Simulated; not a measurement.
# PbPr, PBE: a self-consistent calculation at fixed positions

Program: an electronic-structure code (development build), plane waves with its own PAW datasets. The cell is a known structure type with other elements put in, then strained and with its atoms displaced. It was generated, and needn't be a real material.

## Input

Lengths are in Å, energies in eV and positions fractional. Keys for the starting density, mixing and convergence are left out.

```yaml
crystal:
  lattice:
    - [3.902147, -0.018989, 0.008375]
    - [-0.018989, 3.973203, 0.012423]
    - [0.008375, 0.012423, 3.931611]
  atoms:
    - { symbol: Pb, position: [0.980426, 0.948042, 0.056766] }
    - { symbol: Pr, position: [0.571142, 0.519957, 0.557559] }
kpoints:
  mp_grid: { grid: [5, 5, 5], shift: [0.5, 0.0, 0.0] }
magnetization:
  spin_polarized: false
scf:
  occupations: { method: fermi_dirac }
  lower_state_search: "off"
hamiltonian:
  pseudopotentials: { kind: paw }
  xc: pbe
basis:
  ecutwfc: 420
```

## Result

- Free energy: -18841.0540 eV per cell, -9420.5270 eV per atom (its zero depends on the PAW datasets)
- Energy extrapolated to zero smearing: -18840.8236 eV per cell
- Valence electrons: 27
- k-points at the start of the run: 63
- Spin: not polarised

Electrons near each atom are the smooth valence density's integral over a sphere (radii in Å: Pb 1.40, Pr 1.40). The spheres may overlap, only waves up to 11 Å⁻¹ are summed, and the values aren't ionic charges.

| Atom | Electrons |
|---|---|
| Pb 1 | 12.18 |
| Pr 2 | 10.45 |

Long-wave Fourier components of the smooth valence density, as its integral over the cell times exp(-iG·r), in electrons:

| h k l | d, Å | Re | Im |
|---|---|---|---|
| 0 1 0 | 3.973 | 1.43 | 4.09 |
| 0 0 1 | 3.932 | 1.78 | -0.62 |
| 1 0 0 | 3.902 | 2.59 | 4.50 |
| 0 1 1 | 2.803 | 11.4 | -2.57 |
| 1 -1 0 | 2.797 | 11.6 | -3.00 |
| 0 1 -1 | 2.786 | 10.2 | 5.50 |
| 1 0 1 | 2.776 | 10.1 | -5.18 |
| 1 1 0 | 2.771 | 10.3 | 0.27 |
| 1 0 -1 | 2.764 | 11.0 | 2.71 |
| 1 -1 -1 | 2.281 | 1.65 | 0.66 |
| 1 -1 1 | 2.278 | 1.70 | -0.56 |
| 1 1 1 | 2.273 | 3.05 | 3.28 |
| 1 1 -1 | 2.257 | 0.16 | 4.39 |
| 0 2 0 | 1.986 | 5.63 | 1.89 |

This state isn't known to be the ground state.
